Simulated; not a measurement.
# Pb4Ce2, PBE: a self-consistent calculation at fixed positions

Program: an electronic-structure code (development build), plane waves with its own PAW datasets. The cell is a known structure type with other elements put in, at an estimated volume. It was generated, and needn't be a real material.

## Input

Lengths are in Å, energies in eV and positions fractional. Keys for the starting density, mixing and convergence are left out.

```yaml
crystal:
  lattice:
    - [2.54271196, 4.40410827, 0.0]
    - [7.62813787, -4.40410827, 0.0]
    - [0.0, 0.0, 4.82350477]
  atoms:
    - { symbol: Pb, position: [0.0, 0.3333, 0.5], spin: 0.0 }
    - { symbol: Pb, position: [0.5, 0.8333, 0.5], spin: 0.0 }
    - { symbol: Pb, position: [0.49995, 0.16665, 0.5], spin: 0.0 }
    - { symbol: Pb, position: [0.99995, 0.66665, 0.5], spin: 0.0 }
    - { symbol: Ce, position: [0.0, 0.0, 0.0], spin: 1.0 }
    - { symbol: Ce, position: [0.5, 0.5, 0.0], spin: 1.0 }
kpoints:
  mp_grid: { grid: [4, 2, 4], shift: [0.0, 0.0, 0.0] }
magnetization:
  spin_polarized: true
scf:
  occupations: { method: fermi_dirac }
hamiltonian:
  pseudopotentials: { kind: paw }
  xc: pbe
basis:
  ecutwfc: 420
```

## Result

- Free energy: -60777.2650 eV per cell, -10129.5442 eV per atom (its zero depends on the PAW datasets)
- Energy extrapolated to zero smearing: -60777.0026 eV per cell
- Valence electrons: 80
- k-points at the start of the run: 20 (the crystal's symmetry wasn't imposed)
- Spin: collinear
- Total spin moment of the cell: about 2.6 μB

Electrons near each atom are the smooth valence density's integral over a sphere (radii in Å: Pb 1.40, Ce 1.40). The spheres may overlap, only waves up to 11 Å⁻¹ are summed, and the values aren't ionic charges. The spin moments are the program's own, from other spheres that don't overlap.

| Atom | Electrons | Spin moment, μB |
|---|---|---|
| Pb 1 | 12.12 | -0.01 |
| Pb 2 | 12.12 | -0.01 |
| Pb 3 | 12.12 | -0.01 |
| Pb 4 | 12.12 | -0.01 |
| Ce 5 | 9.22 | 1.23 |
| Ce 6 | 9.22 | 1.23 |

Long-wave Fourier components of the smooth valence density, as its integral over the cell times exp(-iG·r), in electrons:

| h k l | d, Å | Re | Im |
|---|---|---|---|
| 0 0 1 | 4.824 | -27.1 | 0.00 |
| 1 -1 0 | 4.404 | -5.84 | 0.00 |
| 0 2 0 | 4.404 | -5.85 | -0.01 |
| 1 1 0 | 4.404 | -5.85 | -0.01 |
| 1 -1 1 | 3.252 | 26.5 | 0.00 |
| 1 -1 -1 | 3.252 | 26.5 | 0.00 |
| 0 2 1 | 3.252 | 26.5 | 0.01 |
| 0 2 -1 | 3.252 | 26.5 | 0.01 |
| 1 1 1 | 3.252 | 26.5 | 0.01 |
| 1 1 -1 | 3.252 | 26.5 | 0.01 |
| 1 -3 0 | 2.543 | 31.4 | -0.01 |
| 2 0 0 | 2.543 | 31.4 | 0.01 |
| 1 3 0 | 2.543 | 31.4 | 0.02 |
| 0 0 2 | 2.412 | 28.7 | 0.00 |

This state isn't known to be the ground state. An open f shell has many self-consistent states, and a run often ends in a higher one.
